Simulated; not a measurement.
# Rb2Na2S2, a composed functional: a self-consistent calculation at fixed positions

Program: an electronic-structure code (development build), plane waves with its own PAW datasets. The cell is a slab in vacuum. It was generated, and needn't be a real material.

## Input

Lengths are in Å, energies in eV and positions fractional. Keys for the starting density, mixing and convergence are left out.

```yaml
crystal:
  lattice:
    - [7.585155, 0.0, 0.0]
    - [0.113885, 4.746793, 0.0]
    - [0.0, 0.0, 19.55428365]
  atoms:
    - { symbol: Rb, position: [0.679096, 0.982774, 0.44609694] }
    - { symbol: Rb, position: [0.348228, 0.54551, 0.55618815] }
    - { symbol: Na, position: [0.011657, 0.002155, 0.56531264] }
    - { symbol: Na, position: [0.031259, 0.489125, 0.43468736] }
    - { symbol: S, position: [0.156626, 0.035997, 0.45413188] }
    - { symbol: S, position: [0.813748, 0.49493, 0.56369005] }
kpoints:
  mp_grid: { grid: [3, 4, 1], shift: [0.0, 0.0, 0.0] }
magnetization:
  spin_polarized: false
scf:
  occupations: { method: gaussian, width: 0.0169 }
  lower_state_search: "off"
hamiltonian:
  pseudopotentials: { kind: paw }
  xc: { exchange: r2scan, correlation: pbe }
efield:
  axis: 3
  dipole_correction: true
  amplitude: 0.113
basis:
  ecutwfc: 500
```

## Result

- Free energy: -11349.5202 eV per cell, -1891.5867 eV per atom (its zero depends on the PAW datasets)
- Energy extrapolated to zero smearing: -11349.5202 eV per cell
- Valence electrons: 48
- k-points at the start of the run: 7
- Spin: not polarised

Electrons near each atom are the smooth valence density's integral over a sphere (radii in Å: Rb 1.40, Na 1.40, S 1.32). The spheres may overlap, only waves up to 11 Å⁻¹ are summed, and the values aren't ionic charges.

| Atom | Electrons |
|---|---|
| Rb 1 | 7.47 |
| Rb 2 | 7.47 |
| Na 3 | 8.38 |
| Na 4 | 8.41 |
| S 5 | 5.36 |
| S 6 | 5.23 |

Long-wave Fourier components of the smooth valence density, as its integral over the cell times exp(-iG·r), in electrons:

| h k l | d, Å | Re | Im |
|---|---|---|---|
| 0 0 1 | 19.554 | -44.1 | 0.77 |
| 0 0 2 | 9.777 | 33.3 | -1.18 |
| 1 0 0 | 7.583 | 14.2 | -0.98 |
| 1 0 1 | 7.070 | -12.7 | 0.65 |
| 1 0 -1 | 7.070 | -13.2 | 1.45 |
| 0 0 3 | 6.518 | -18.6 | 1.05 |
| 1 0 2 | 5.992 | 8.69 | -0.42 |
| 1 0 -2 | 5.992 | 10.0 | -1.94 |
| 1 0 3 | 4.943 | -3.10 | 0.15 |
| 1 0 -3 | 4.943 | -5.57 | 2.25 |
| 0 0 4 | 4.889 | 3.32 | -0.44 |
| 0 1 0 | 4.747 | 0.15 | 0.59 |
| 0 1 1 | 4.613 | -1.13 | -1.79 |
| 0 1 -1 | 4.613 | 0.46 | 0.70 |

This state isn't known to be the ground state.
